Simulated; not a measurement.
# B2Na2P4K4, PBE: a self-consistent calculation at fixed positions

Program: an electronic-structure code (development build), plane waves with its own PAW datasets. The cell matches entry 8103457 of the Crystallography Open Database, at 0.971 times its volume per atom.

## Input

Lengths are in Å, energies in eV and positions fractional. Keys for the starting density, mixing and convergence are left out.

```yaml
crystal:
  lattice:
    - [0.0, 4.953756, 0.0]
    - [6.218756, -2.476878, 0.0]
    - [-0.063141, 2.476878, -10.269012]
  atoms:
    - { symbol: B, position: [0.5, 0.0, 0.0] }
    - { symbol: Na, position: [0.29713, 0.46063, 0.86637] }
    - { symbol: Na, position: [0.70287, 0.53937, 0.13363] }
    - { symbol: P, position: [0.46684, 0.30779, 0.37411] }
    - { symbol: P, position: [0.53316, 0.69221, 0.62589] }
    - { symbol: K, position: [0.01732, 0.8547, 0.82006] }
    - { symbol: K, position: [0.98268, 0.1453, 0.17994] }
    - { symbol: B, position: [0.5, 0.5, 0.5] }
    - { symbol: P, position: [0.33593, 0.76023, 0.08837] }
    - { symbol: P, position: [0.66407, 0.23977, 0.91163] }
    - { symbol: K, position: [0.17723, 0.7629, 0.40844] }
    - { symbol: K, position: [0.82277, 0.2371, 0.59156] }
kpoints:
  mp_grid: { grid: [4, 3, 2], shift: [0.5, 0.0, 0.0] }
magnetization:
  spin_polarized: false
scf:
  occupations: { method: fermi_dirac }
  lower_state_search: "off"
hamiltonian:
  pseudopotentials: { kind: paw }
  xc: pbe
basis:
  ecutwfc: 420
```

## Result

- Free energy: -12463.3883 eV per cell, -1038.6157 eV per atom (its zero depends on the PAW datasets)
- Energy extrapolated to zero smearing: -12463.3883 eV per cell
- Valence electrons: 80
- k-points at the start of the run: 12
- Spin: not polarised

Electrons near each atom are the smooth valence density's integral over a sphere (radii in Å: B 1.15, Na 1.40, P 1.39, K 1.40). The spheres may overlap, only waves up to 11 Å⁻¹ are summed, and the values aren't ionic charges.

| Atom | Electrons |
|---|---|
| B 1 | 3.13 |
| Na 2 | 8.31 |
| Na 3 | 8.31 |
| P 4 | 4.74 |
| P 5 | 4.74 |
| K 6 | 7.83 |
| K 7 | 7.83 |
| B 8 | 3.14 |
| P 9 | 4.76 |
| P 10 | 4.76 |
| K 11 | 7.84 |
| K 12 | 7.84 |

Long-wave Fourier components of the smooth valence density, as the integral over the cell of the density times exp(-iG·r), in electrons:

| h k l | d, Å | Re | Im |
|---|---|---|---|
| 0 0 1 | 10.269 | 5.94 | 0.00 |
| 0 1 0 | 6.219 | -7.82 | 0.00 |
| 0 1 -1 | 5.334 | 0.32 | 0.00 |
| 0 1 1 | 5.305 | -1.15 | 0.00 |
| 0 0 2 | 5.135 | 3.01 | 0.00 |
| 1 0 0 | 4.493 | 0.26 | 0.00 |
| 1 -1 1 | 4.493 | 0.27 | 0.00 |
| 1 0 1 | 4.489 | 0.96 | 0.00 |
| 1 -1 0 | 4.489 | 0.96 | 0.00 |
| 0 1 -2 | 3.971 | 1.70 | 0.00 |
| 0 1 2 | 3.947 | -7.04 | 0.00 |
| 1 0 -1 | 3.823 | -2.98 | 0.00 |
| 1 -1 2 | 3.823 | -2.98 | 0.00 |
| 1 0 2 | 3.815 | 11.8 | 0.00 |

This state isn't known to be the ground state.
